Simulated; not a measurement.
# CaAl2Ge2, HSE06: a self-consistent calculation at fixed positions

Program: an electronic-structure code (development build), plane waves with its own PAW datasets. The cell is strained, with displaced atoms. It was generated, and needn't be a real material.

## Input

Lengths are in Å, energies in eV and positions fractional. Keys for the starting density, mixing and convergence are left out.

```yaml
crystal:
  lattice:
    - [4.161981, -0.070929, 0.020115]
    - [-2.142417, 3.633449, 0.04211]
    - [0.03457, 0.103524, 7.292294]
  atoms:
    - { symbol: Ca, position: [0.961593, 0.981158, 0.995803] }
    - { symbol: Al, position: [0.307136, 0.638234, 0.614993] }
    - { symbol: Al, position: [0.648932, 0.320785, 0.373212] }
    - { symbol: Ge, position: [0.31707, 0.663685, 0.269665] }
    - { symbol: Ge, position: [0.655411, 0.322268, 0.739391] }
kpoints:
  mp_grid: { grid: [3, 3, 2], shift: [0, 0, 0] }
magnetization:
  spin_polarized: false
scf:
  occupations: { method: fermi_dirac, width: 0.0221 }
hamiltonian:
  pseudopotentials: { kind: paw }
  xc: hse06
basis:
  ecutwfc: 420
```

## Result

The hybrid ran on the mesh above. Its free energy and density were then corrected to a 5×5×3 mesh, by adding the change that a PBE run showed between the two meshes.

- Free energy: -11487.0278 eV per cell, -2297.4056 eV per atom (its zero depends on the PAW datasets)
- Valence electrons: 44
- k-points at the start of the run: 10
- Spin: not polarised

Electrons near each atom are the smooth valence density's integral over a sphere (radii in Å: Ca 1.40, Al 1.40, Ge 1.40). The spheres may overlap, only waves up to 11 Å⁻¹ are summed, and the values aren't ionic charges.

| Atom | Electrons |
|---|---|
| Ca 1 | 8.41 |
| Al 2 | 2.15 |
| Al 3 | 2.14 |
| Ge 4 | 13.27 |
| Ge 5 | 13.20 |

Long-wave Fourier components of the smooth valence density, as its integral over the cell times exp(-iG·r), in electrons:

| h k l | d, Å | Re | Im |
|---|---|---|---|
| 0 0 1 | 7.290 | 2.99 | 0.21 |
| 1 -1 0 | 3.656 | -6.14 | 0.30 |
| 0 0 2 | 3.645 | -14.7 | 1.55 |
| 0 1 0 | 3.595 | -4.91 | 0.19 |
| 1 0 0 | 3.548 | -5.04 | 0.51 |
| 1 -1 -1 | 3.275 | -8.94 | -0.61 |
| 0 1 1 | 3.262 | 24.5 | 1.11 |
| 1 -1 1 | 3.260 | 23.8 | 1.12 |
| 1 0 1 | 3.220 | -9.85 | 0.82 |
| 0 1 -1 | 3.188 | -9.69 | -0.59 |
| 1 0 -1 | 3.162 | 23.6 | 3.31 |
| 0 1 2 | 2.598 | 10.5 | 0.82 |
| 1 -1 -2 | 2.588 | 16.6 | 1.58 |
| 1 -1 2 | 2.574 | 11.5 | 0.75 |

This state isn't known to be the ground state.
